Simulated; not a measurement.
# Bi2CO5, r2SCAN: a self-consistent calculation at fixed positions

Program: an electronic-structure code (development build), plane waves with its own PAW datasets. The cell is strained, with displaced atoms. It was generated, and needn't be a real material.

## Input

Lengths are in Å, energies in eV and positions fractional. Keys for the starting density, mixing and convergence are left out.

```yaml
crystal:
  lattice:
    - [-0.003246, 3.835681, 0.016624]
    - [3.856069, -0.003249, -0.039393]
    - [1.9961, 1.886784, -6.780504]
  atoms:
    - { symbol: Bi, position: [0.009301, 0.992245, 0.003707] }
    - { symbol: Bi, position: [0.693053, 0.664934, 0.644165] }
    - { symbol: C, position: [0.347573, 0.328048, 0.332622] }
    - { symbol: O, position: [0.598409, 0.126023, 0.780881] }
    - { symbol: O, position: [0.092418, 0.624807, 0.799578] }
    - { symbol: O, position: [0.584619, 0.301609, 0.393474] }
    - { symbol: O, position: [0.018698, 0.294743, 0.391849] }
    - { symbol: O, position: [0.441301, 0.423812, 0.101199] }
kpoints:
  mp_grid: { grid: [5, 5, 3], shift: [0.0, 0.0, 0.0] }
magnetization:
  spin_polarized: false
scf:
  occupations: { method: fermi_dirac, width: 0.082 }
  lower_state_search: "off"
hamiltonian:
  pseudopotentials: { kind: paw }
  xc: r2scan
basis:
  ecutwfc: 500
```

## Result

- Free energy: -27908.6716 eV per cell, -3488.5840 eV per atom (its zero depends on the PAW datasets)
- Energy extrapolated to zero smearing: -27908.6648 eV per cell
- Valence electrons: 64
- k-points at the start of the run: 38
- Spin: not polarised

Electrons near each atom are the smooth valence density's integral over a sphere (radii in Å: Bi 1.40, C 1.06, O 0.95). The spheres may overlap, only waves up to 11 Å⁻¹ are summed, and the values aren't ionic charges.

| Atom | Electrons |
|---|---|
| Bi 1 | 12.47 |
| Bi 2 | 12.92 |
| C 3 | 6.47 |
| O 4 | 5.78 |
| O 5 | 5.75 |
| O 6 | 6.38 |
| O 7 | 6.17 |
| O 8 | 5.68 |

Long-wave Fourier components of the smooth valence density, as the integral over the cell of the density times exp(-iG·r), in electrons:

| h k l | d, Å | Re | Im |
|---|---|---|---|
| 0 0 1 | 6.768 | 1.71 | 7.32 |
| 0 1 1 | 3.728 | -4.30 | 4.17 |
| 1 0 0 | 3.699 | 0.74 | 6.60 |
| 0 1 0 | 3.688 | -4.05 | -5.56 |
| 1 0 1 | 3.682 | -0.49 | -7.57 |
| 0 0 2 | 3.384 | 0.82 | 2.32 |
| 0 1 2 | 2.961 | 20.8 | 0.79 |
| 1 0 -1 | 2.935 | 13.7 | -7.66 |
| 1 0 2 | 2.910 | 13.4 | 4.84 |
| 0 1 -1 | 2.902 | 21.9 | 0.78 |
| 1 -1 0 | 2.721 | 10.1 | -4.21 |
| 1 1 1 | 2.717 | 9.65 | 0.96 |
| 1 -1 -1 | 2.543 | 1.94 | 5.04 |
| 1 1 2 | 2.529 | 3.95 | -4.62 |

This state isn't known to be the ground state.
